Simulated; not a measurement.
# Cl8Na2Lu3, a composed functional: a self-consistent calculation at fixed positions

Program: an electronic-structure code (development build), plane waves with its own PAW datasets. The cell is a known structure type with other elements put in, then strained and with its atoms displaced. It was generated, and needn't be a real material.

## Input

Lengths are in Å, energies in eV and positions fractional. Keys for the starting density, mixing and convergence are left out.

```yaml
crystal:
  lattice:
    - [3.903045, 6.764267, -0.00081]
    - [-3.901307, 6.763264, -0.004387]
    - [0.002585, -4.51183, 6.902668]
  atoms:
    - { symbol: Cl, position: [0.1014, 0.609514, 0.789952] }
    - { symbol: Cl, position: [0.123269, 0.095187, 0.777935] }
    - { symbol: Cl, position: [0.556351, 0.130571, 0.795974] }
    - { symbol: Cl, position: [0.899768, 0.410185, 0.205567] }
    - { symbol: Cl, position: [0.43193, 0.892374, 0.231588] }
    - { symbol: Cl, position: [0.88655, 0.892133, 0.20474] }
    - { symbol: Na, position: [0.155577, 0.175541, 0.458952] }
    - { symbol: Na, position: [0.858525, 0.838605, 0.504128] }
    - { symbol: Cl, position: [0.405911, 0.392661, 0.215292] }
    - { symbol: Cl, position: [0.581301, 0.575516, 0.764831] }
    - { symbol: Lu, position: [0.47337, 0.491786, 0.01978] }
    - { symbol: Lu, position: [0.990814, 0.499171, 0.020853] }
    - { symbol: Lu, position: [0.492417, 0.023569, 0.013421] }
kpoints:
  mp_grid: { grid: [3, 3, 3], shift: [0.0, 0.0, 0.0] }
magnetization:
  spin_polarized: false
scf:
  occupations: { method: cold, width: 0.1514 }
  lower_state_search: "off"
hamiltonian:
  pseudopotentials: { kind: paw }
  xc: { exchange: slater, correlation: pbe }
basis:
  ecutwfc: 420
```

## Result

- Free energy: -54367.9989 eV per cell, -4182.1538 eV per atom (its zero depends on the PAW datasets)
- Energy extrapolated to zero smearing: -54367.9905 eV per cell
- Valence electrons: 149
- k-points at the start of the run: 14
- Spin: not polarised

Electrons near each atom are the smooth valence density's integral over a sphere (radii in Å: Cl 1.28, Na 1.40, Lu 1.40). The spheres may overlap, only waves up to 11 Å⁻¹ are summed, and the values aren't ionic charges.

| Atom | Electrons |
|---|---|
| Cl 1 | 6.16 |
| Cl 2 | 6.19 |
| Cl 3 | 6.23 |
| Cl 4 | 6.24 |
| Cl 5 | 6.17 |
| Cl 6 | 6.22 |
| Na 7 | 8.16 |
| Na 8 | 8.17 |
| Cl 9 | 6.31 |
| Cl 10 | 6.10 |
| Lu 11 | 23.06 |
| Lu 12 | 22.97 |
| Lu 13 | 23.02 |

Long-wave Fourier components of the smooth valence density, as its integral over the cell times exp(-iG·r), in electrons:

| h k l | d, Å | Re | Im |
|---|---|---|---|
| 0 0 1 | 6.901 | 62.3 | -9.39 |
| 1 1 -1 | 6.431 | -16.1 | 1.26 |
| 1 0 0 | 6.428 | -15.4 | -5.13 |
| 0 1 0 | 6.423 | -16.2 | -5.58 |
| 0 1 -1 | 5.663 | -28.8 | -7.42 |
| 1 1 0 | 5.660 | -30.0 | 7.30 |
| 1 0 -1 | 5.659 | -31.8 | -3.16 |
| 1 1 -2 | 4.112 | -28.0 | 5.12 |
| 1 0 1 | 4.111 | -26.3 | -2.49 |
| 0 1 1 | 4.107 | -27.8 | -2.66 |
| 2 1 -1 | 3.905 | -1.68 | -17.3 |
| 1 2 -1 | 3.904 | -4.01 | -1.22 |
| 1 -1 0 | 3.902 | -4.29 | -5.33 |
| 0 1 -2 | 3.533 | -13.7 | -12.3 |

This state isn't known to be the ground state.
